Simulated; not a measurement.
# Ag4Tb7Pb3, r2SCAN: a self-consistent calculation at fixed positions

Program: an electronic-structure code (development build), plane waves with its own PAW datasets. The cell is a stack of two films. It was generated, and needn't be a real material.

## Input

Lengths are in Å, energies in eV and positions fractional. Keys for the starting density, mixing and convergence are left out.

```yaml
crystal:
  lattice:
    - [3.651686, -0.018769, 0.012469]
    - [0.018769, -3.754614, 0.044006]
    - [0.089589, -0.316187, 26.408609]
  atoms:
    - { symbol: Ag, position: [0.476552, 0.584771, 0.035857] }
    - { symbol: Ag, position: [0.458419, 0.582299, 0.161039] }
    - { symbol: Ag, position: [0.485452, 0.567323, 0.290429] }
    - { symbol: Ag, position: [0.465109, 0.586095, 0.420286] }
    - { symbol: Tb, position: [0.958571, 0.080054, 0.094684] }
    - { symbol: Tb, position: [0.982777, 0.080941, 0.222589] }
    - { symbol: Tb, position: [0.964193, 0.078686, 0.360257] }
    - { symbol: Tb, position: [0.984996, 0.079451, 0.484745] }
    - { symbol: Pb, position: [0.914467, 0.728754, 0.569989] }
    - { symbol: Pb, position: [0.906666, 0.758587, 0.722323] }
    - { symbol: Pb, position: [0.88213, 0.732919, 0.873764] }
    - { symbol: Tb, position: [0.377254, 0.217482, 0.648426] }
    - { symbol: Tb, position: [0.389453, 0.252093, 0.796867] }
    - { symbol: Tb, position: [0.393655, 0.250947, 0.947014] }
kpoints:
  mp_grid: { grid: [5, 5, 1], shift: [0.0, 0.0, 0.0] }
magnetization:
  spin_polarized: false
scf:
  occupations: { method: fermi_dirac }
  lower_state_search: standard
hamiltonian:
  pseudopotentials: { kind: paw }
  xc: r2scan
basis:
  ecutwfc: 500
```

## Result

- Free energy: -135841.9241 eV per cell, -9702.9946 eV per atom (its zero depends on the PAW datasets)
- Energy extrapolated to zero smearing: -135841.4044 eV per cell
- Valence electrons: 251
- k-points at the start of the run: 13
- Spin: not polarised

Electrons near each atom are the smooth valence density's integral over a sphere (radii in Å: Ag 1.40, Tb 1.40, Pb 1.40). The spheres may overlap, only waves up to 11 Å⁻¹ are summed, and the values aren't ionic charges.

| Atom | Electrons |
|---|---|
| Ag 1 | 18.18 |
| Ag 2 | 18.19 |
| Ag 3 | 18.13 |
| Ag 4 | 18.21 |
| Tb 5 | 16.80 |
| Tb 6 | 16.79 |
| Tb 7 | 16.80 |
| Tb 8 | 16.94 |
| Pb 9 | 12.27 |
| Pb 10 | 12.24 |
| Pb 11 | 12.23 |
| Tb 12 | 16.81 |
| Tb 13 | 16.81 |
| Tb 14 | 16.82 |

Long-wave Fourier components of the smooth valence density, as its integral over the cell times exp(-iG·r), in electrons:

| h k l | d, Å | Re | Im |
|---|---|---|---|
| 0 0 1 | 26.403 | 1.99 | -24.3 |
| 0 0 2 | 13.201 | -3.89 | 0.65 |
| 0 0 3 | 8.801 | -0.20 | -13.8 |
| 0 0 4 | 6.601 | -5.96 | 5.90 |
| 0 0 5 | 5.280 | 2.99 | -9.72 |
| 0 0 6 | 4.400 | -3.93 | 7.53 |
| 0 0 7 | 3.772 | -14.8 | -2.53 |
| 0 1 0 | 3.754 | -3.03 | -10.2 |
| 0 1 1 | 3.729 | -3.80 | -0.06 |
| 0 1 -1 | 3.704 | -23.2 | -10.4 |
| 1 0 0 | 3.651 | -12.2 | -11.3 |
| 0 1 2 | 3.633 | 3.73 | -1.66 |
| 1 0 1 | 3.620 | -18.3 | -7.48 |
| 1 0 -1 | 3.614 | -30.6 | -5.44 |

This state isn't known to be the ground state.
